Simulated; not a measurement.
# Pb2Se2, a composed functional: a self-consistent calculation at fixed positions

Program: an electronic-structure code (development build), plane waves with its own PAW datasets. The cell is strained, with displaced atoms. It was generated, and needn't be a real material.

## Input

Lengths are in Å, energies in eV and positions fractional. Keys for the starting density, mixing and convergence are left out.

```yaml
crystal:
  lattice:
    - [-3.044709, 6.15937, 3.055926]
    - [3.067892, -0.002721, 3.084552]
    - [3.06264, 3.087385, 0.002532]
  atoms:
    - { symbol: Pb, position: [0.995633, 0.974948, 0.007245] }
    - { symbol: Pb, position: [0.501939, 0.529952, 0.958904] }
    - { symbol: Se, position: [0.261273, 0.777762, 0.480775] }
    - { symbol: Se, position: [0.743027, 0.284539, 0.515501] }
kpoints:
  mp_grid: { grid: [2, 3, 3], shift: [0, 0, 0] }
magnetization:
  spin_polarized: false
scf:
  occupations: { method: fermi_dirac }
hamiltonian:
  pseudopotentials: { kind: paw }
  xc: { preset: r2scan0, exx: 0.352 }
basis:
  ecutwfc: 500
```

## Result

The hybrid ran on the mesh above. Its free energy and density were then corrected to a 3×5×5 mesh, by adding the change that an r2SCAN run showed between the two meshes.

- Free energy: -34791.2702 eV per cell, -8697.8176 eV per atom (its zero depends on the PAW datasets)
- Valence electrons: 60
- k-points at the start of the run: 10
- Spin: not polarised

Electrons near each atom are the smooth valence density's integral over a sphere (radii in Å: Pb 1.40, Se 1.40). The spheres may overlap, only waves up to 11 Å⁻¹ are summed, and the values aren't ionic charges.

| Atom | Electrons |
|---|---|
| Pb 1 | 11.81 |
| Pb 2 | 11.84 |
| Se 3 | 15.03 |
| Se 4 | 15.06 |

Long-wave Fourier components of the smooth valence density, as its integral over the cell times exp(-iG·r), in electrons:

| h k l | d, Å | Re | Im |
|---|---|---|---|
| 1 0 0 | 7.070 | -1.72 | 0.49 |
| 1 0 1 | 3.720 | -1.02 | -2.31 |
| 0 1 0 | 3.718 | -0.48 | 3.15 |
| 0 1 1 | 3.701 | 3.12 | -0.21 |
| 1 -1 0 | 3.557 | -6.54 | -3.95 |
| 1 1 1 | 3.553 | -6.37 | 6.40 |
| 0 0 1 | 3.549 | -6.95 | 1.53 |
| 2 0 0 | 3.535 | -6.66 | 0.91 |
| 2 0 1 | 3.084 | 37.4 | 1.48 |
| 1 1 0 | 3.076 | 36.7 | -4.78 |
| 1 -1 -1 | 3.059 | 36.6 | 2.49 |
| 2 1 1 | 2.824 | -0.43 | 0.92 |
| 2 -1 0 | 2.820 | 2.84 | -1.38 |
| 1 0 -1 | 2.811 | 3.66 | 2.27 |

This state isn't known to be the ground state.
